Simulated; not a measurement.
# Ni2Cl4, a composed functional: a self-consistent calculation at fixed positions

Program: an electronic-structure code (development build), plane waves with its own PAW datasets. The cell is a known structure type with other elements put in, at an estimated volume. It was generated, and needn't be a real material.

## Input

Lengths are in Å, energies in eV and positions fractional. Keys for the starting density, mixing and convergence are left out.

```yaml
crystal:
  lattice:
    - [5.84004828, 0.0, 0.0]
    - [0.0, 6.57355603, 0.0]
    - [0.0, 0.0, 3.15628603]
  atoms:
    - { symbol: Ni, position: [0.0, 0.0, 0.0] }
    - { symbol: Ni, position: [0.5, 0.5, 0.5] }
    - { symbol: Cl, position: [0.1848, 0.3596, 0.0] }
    - { symbol: Cl, position: [0.8152, 0.6404, 0.0] }
    - { symbol: Cl, position: [0.6848, 0.1404, 0.5] }
    - { symbol: Cl, position: [0.3152, 0.8596, 0.5] }
kpoints:
  mp_grid: { grid: [3, 3, 6], shift: [0.5, 0.0, 0.5] }
magnetization:
  spin_polarized: false
scf:
  occupations: { method: fermi_dirac }
  lower_state_search: "off"
hamiltonian:
  pseudopotentials: { kind: paw }
  xc:
    exchange: { pbe: { weight: 1.0, kappa: 1.044, mu: 0.2759 } }
    correlation: lyp
basis:
  ecutwfc: 420
```

## Result

- Free energy: -16111.3530 eV per cell, -2685.2255 eV per atom (its zero depends on the PAW datasets)
- Energy extrapolated to zero smearing: -16111.1897 eV per cell
- Valence electrons: 64
- k-points at the start of the run: 12
- Spin: not polarised

Electrons near each atom are the smooth valence density's integral over a sphere (radii in Å: Ni 1.38, Cl 1.28). The spheres may overlap, only waves up to 11 Å⁻¹ are summed, and the values aren't ionic charges.

| Atom | Electrons |
|---|---|
| Ni 1 | 16.98 |
| Ni 2 | 16.98 |
| Cl 3 | 6.15 |
| Cl 4 | 6.15 |
| Cl 5 | 6.15 |
| Cl 6 | 6.15 |

Long-wave Fourier components of the smooth valence density, as the integral over the cell of the density times exp(-iG·r), in electrons:

| h k l | d, Å | Re | Im |
|---|---|---|---|
| 1 1 0 | 4.366 | 25.7 | 0.00 |
| 1 -1 0 | 4.366 | 25.7 | 0.00 |
| 0 2 0 | 3.287 | 25.0 | 0.00 |
| 2 0 0 | 2.920 | 17.4 | 0.00 |
| 1 2 0 | 2.864 | 11.7 | 0.00 |
| 1 -2 0 | 2.864 | -11.7 | 0.00 |
| 0 1 1 | 2.845 | 18.2 | 0.00 |
| 0 1 -1 | 2.845 | 18.2 | 0.00 |
| 1 0 1 | 2.777 | 30.9 | 0.00 |
| 1 0 -1 | 2.777 | 30.9 | 0.00 |
| 2 1 0 | 2.669 | -6.44 | 0.00 |
| 2 -1 0 | 2.669 | 6.44 | 0.00 |
| 1 1 1 | 2.558 | -7.62 | 0.00 |
| 1 1 -1 | 2.558 | -7.62 | 0.00 |

This state isn't known to be the ground state. Spin polarisation was switched off, and a magnetic state may lie much lower.
